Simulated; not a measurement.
# SeEu, r2SCAN: a self-consistent calculation at fixed positions

Program: an electronic-structure code (development build), plane waves with its own PAW datasets. The cell is a known structure type with other elements put in, then strained and with its atoms displaced. It was generated, and needn't be a real material.

## Input

Lengths are in Å, energies in eV and positions fractional. Keys for the starting density, mixing and convergence are left out.

```yaml
crystal:
  lattice:
    - [-0.097374, 2.935216, 2.921872]
    - [2.879173, -0.050049, 2.874547]
    - [2.96801, 2.976727, -0.138886]
  atoms:
    - { symbol: Se, position: [0.543551, 0.474124, 0.523689] }
    - { symbol: Eu, position: [0.997532, 0.998304, 0.975333] }
kpoints:
  mp_grid: { grid: [5, 5, 5], shift: [0.5, 0.5, 0.5] }
magnetization:
  spin_polarized: false
scf:
  occupations: { method: fermi_dirac }
  lower_state_search: standard
hamiltonian:
  pseudopotentials: { kind: paw }
  xc: r2scan
basis:
  ecutwfc: 500
```

## Result

- Free energy: -14255.1820 eV per cell, -7127.5910 eV per atom (its zero depends on the PAW datasets)
- Energy extrapolated to zero smearing: -14255.1126 eV per cell
- Valence electrons: 33
- k-points at the start of the run: 63
- Spin: not polarised

Electrons near each atom are the smooth valence density's integral over a sphere (radii in Å: Se 1.40, Eu 1.40). The spheres may overlap, only waves up to 11 Å⁻¹ are summed, and the values aren't ionic charges.

| Atom | Electrons |
|---|---|
| Se 1 | 15.25 |
| Eu 2 | 14.80 |

Long-wave Fourier components of the smooth valence density, as the integral over the cell of the density times exp(-iG·r), in electrons:

| h k l | d, Å | Re | Im |
|---|---|---|---|
| 0 0 1 | 3.537 | -1.08 | 3.51 |
| 1 0 0 | 3.472 | -0.65 | 3.41 |
| 0 1 0 | 3.398 | -0.97 | -1.81 |
| 1 1 1 | 3.322 | -0.93 | 4.92 |
| 1 0 1 | 2.980 | 19.4 | -2.85 |
| 0 1 1 | 2.968 | 20.3 | 1.72 |
| 1 1 0 | 2.962 | 20.4 | -0.96 |
| 1 0 -1 | 2.166 | 15.0 | -1.98 |
| 0 1 -1 | 2.134 | 14.4 | 1.59 |
| 1 -1 0 | 2.107 | 13.8 | -3.42 |
| 1 1 2 | 2.098 | 13.5 | -1.13 |
| 2 1 1 | 2.069 | 13.0 | -2.86 |
| 1 2 1 | 2.034 | 13.9 | 0.40 |
| 1 1 -1 | 1.834 | -1.93 | -0.95 |

This state isn't known to be the ground state. Spin polarisation was switched off, and a magnetic state may lie much lower.
